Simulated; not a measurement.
# Ca7O8, PBE +U: a self-consistent calculation at fixed positions

Program: an electronic-structure code (development build), plane waves with its own PAW datasets. The cell is a crystal's, with a point defect. It was generated, and needn't be a real material.

## Input

Lengths are in Å, energies in eV and positions fractional. Keys for the starting density, mixing and convergence are left out.

```yaml
crystal:
  lattice:
    - [0.0, 4.87538911, 4.87538911]
    - [4.87538911, 0.0, 4.87538911]
    - [4.87538911, 4.87538911, 0.0]
  atoms:
    - { symbol: Ca, position: [0.999819938, 0.000180062, 0.486492157] }
    - { symbol: Ca, position: [0.99333374, 0.49333374, 0.00666626] }
    - { symbol: Ca, position: [0.00666626, 0.50666626, 0.49333374] }
    - { symbol: Ca, position: [0.49333374, 0.99333374, 0.00666626] }
    - { symbol: Ca, position: [0.50666626, 0.00666626, 0.49333374] }
    - { symbol: Ca, position: [0.500180062, 0.499819938, 0.013507843] }
    - { symbol: Ca, position: [0.500180062, 0.499819938, 0.486492157] }
    - { symbol: O, position: [0.25, 0.25, 0.25] }
    - { symbol: O, position: [0.25, 0.25, 0.75] }
    - { symbol: O, position: [0.25, 0.75, 0.25] }
    - { symbol: O, position: [0.25, 0.75, 0.75], spin: 1.0 }
    - { symbol: O, position: [0.75, 0.25, 0.25] }
    - { symbol: O, position: [0.75, 0.25, 0.75], spin: 1.0 }
    - { symbol: O, position: [0.75, 0.75, 0.25] }
    - { symbol: O, position: [0.75, 0.75, 0.75] }
kpoints:
  mp_grid: { grid: [3, 3, 3], shift: [0.0, 0.0, 0.0] }
magnetization:
  spin_polarized: true
scf:
  occupations: { method: fermi_dirac }
hamiltonian:
  pseudopotentials: { kind: paw }
  xc: pbe
  hubbard:
    projectors: all-electron-ortho-atomic
    sites: [{ species: O, l: p, u_eff: 8.82 }]
basis:
  ecutwfc: 420
```

## Result

- Free energy: -17260.9042 eV per cell, -1150.7269 eV per atom (its zero depends on the PAW datasets)
- Energy extrapolated to zero smearing: -17260.9042 eV per cell
- Valence electrons: 118
- k-points at the start of the run: 10
- Spin: collinear
- Total spin moment of the cell: about 2.0 μB

Electrons near each atom are the smooth valence density's integral over a sphere (radii in Å: Ca 1.40, O 0.95). The spheres may overlap, only waves up to 11 Å⁻¹ are summed, and the values aren't ionic charges. The spin moments are the program's own, from other spheres that don't overlap.

| Atom | Electrons | Spin moment, μB |
|---|---|---|
| Ca 1 | 8.51 | 0.00 |
| Ca 2 | 8.51 | 0.00 |
| Ca 3 | 8.51 | 0.00 |
| Ca 4 | 8.51 | 0.00 |
| Ca 5 | 8.51 | 0.00 |
| Ca 6 | 8.51 | 0.00 |
| Ca 7 | 8.55 | 0.02 |
| O 8 | 5.76 | 0.00 |
| O 9 | 5.72 | 0.01 |
| O 10 | 5.75 | 0.01 |
| O 11 | 5.47 | 0.89 |
| O 12 | 5.75 | 0.01 |
| O 13 | 5.47 | 0.89 |
| O 14 | 5.72 | 0.01 |
| O 15 | 5.76 | 0.00 |

Long-wave Fourier components of the smooth valence density, as its integral over the cell times exp(-iG·r), in electrons:

| h k l | d, Å | Re | Im |
|---|---|---|---|
| 0 0 1 | 5.630 | -7.87 | -4.08 |
| 0 1 0 | 5.630 | -7.89 | -0.03 |
| 1 0 0 | 5.630 | -7.89 | 0.03 |
| 1 1 1 | 5.630 | -7.87 | -4.08 |
| 0 1 1 | 4.875 | -7.40 | 0.65 |
| 1 0 1 | 4.875 | -7.40 | 0.63 |
| 1 1 0 | 4.875 | -8.22 | 0.00 |
| 0 1 -1 | 3.447 | -6.29 | -0.52 |
| 1 0 -1 | 3.447 | -6.29 | -0.53 |
| 1 1 2 | 3.447 | -5.94 | 1.04 |
| 1 2 1 | 3.447 | -6.29 | 0.53 |
| 1 -1 0 | 3.447 | -5.63 | -0.01 |
| 2 1 1 | 3.447 | -6.29 | 0.52 |
| 0 1 2 | 2.940 | -5.43 | 0.68 |

This state isn't known to be the ground state.
